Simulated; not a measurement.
# Na4I2Br2C, PBE: a self-consistent calculation at fixed positions

Program: an electronic-structure code (development build), plane waves with its own PAW datasets. The cell is a crystal's, with a point defect. It was generated, and needn't be a real material.

## Input

Lengths are in Å, energies in eV and positions fractional. Keys for the starting density, mixing and convergence are left out.

```yaml
crystal:
  lattice:
    - [7.420887, 0.126978, -0.027936]
    - [0.077871, 4.558144, 0.067365]
    - [-0.028844, 0.113579, 7.677243]
  atoms:
    - { symbol: Na, position: [0.582903, 0.925503, 0.712524] }
    - { symbol: Na, position: [0.995254, 0.4578, 0.731122] }
    - { symbol: Na, position: [0.517711, 0.947046, 0.26919] }
    - { symbol: Na, position: [0.99106, 0.478953, 0.255884] }
    - { symbol: I, position: [0.164923, 0.941416, 0.480082] }
    - { symbol: I, position: [0.346962, 0.463322, 0.011639] }
    - { symbol: Br, position: [0.676988, 0.494978, 0.481689] }
    - { symbol: Br, position: [0.86667, 0.991443, 0.019909] }
    - { symbol: C, position: [0.395132, 0.497282, 0.489868] }
kpoints:
  mp_grid: { grid: [3, 4, 3], shift: [0.0, 0.0, 0.0] }
magnetization:
  spin_polarized: false
scf:
  occupations: { method: fermi_dirac }
  lower_state_search: "off"
hamiltonian:
  pseudopotentials: { kind: paw }
  xc: pbe
total_charge: 1
basis:
  ecutwfc: 420
```

## Result

- Free energy: -26796.0140 eV per cell, -2977.3349 eV per atom (its zero depends on the PAW datasets)
- Energy extrapolated to zero smearing: -26795.9409 eV per cell
- Valence electrons: 87
- k-points at the start of the run: 19
- Spin: not polarised

Electrons near each atom are the smooth valence density's integral over a sphere (radii in Å: Na 1.40, I 1.40, Br 1.40, C 1.06). The spheres may overlap, only waves up to 11 Å⁻¹ are summed, and the values aren't ionic charges.

| Atom | Electrons |
|---|---|
| Na 1 | 8.15 |
| Na 2 | 8.14 |
| Na 3 | 8.20 |
| Na 4 | 8.21 |
| I 5 | 15.03 |
| I 6 | 15.03 |
| Br 7 | 6.13 |
| Br 8 | 6.02 |
| C 9 | 3.14 |

Long-wave Fourier components of the smooth valence density, as its integral over the cell times exp(-iG·r), in electrons:

| h k l | d, Å | Re | Im |
|---|---|---|---|
| 0 0 1 | 7.675 | -7.28 | -5.06 |
| 1 0 0 | 7.417 | -1.28 | -12.6 |
| 1 0 -1 | 5.356 | -1.31 | 0.02 |
| 1 0 1 | 5.312 | -9.60 | 1.52 |
| 0 1 0 | 4.555 | -4.46 | 4.70 |
| 0 1 1 | 3.969 | -12.9 | -8.34 |
| 1 1 0 | 3.942 | -7.39 | 0.64 |
| 0 1 -1 | 3.867 | -13.8 | -6.81 |
| 0 0 2 | 3.837 | 6.73 | -1.31 |
| 1 -1 0 | 3.823 | -6.75 | 8.40 |
| 2 0 0 | 3.709 | 12.8 | -2.26 |
| 1 1 1 | 3.538 | -3.68 | 20.7 |
| 1 1 -1 | 3.477 | -1.27 | 24.0 |
| 1 -1 -1 | 3.463 | 12.8 | 19.6 |

This state isn't known to be the ground state.
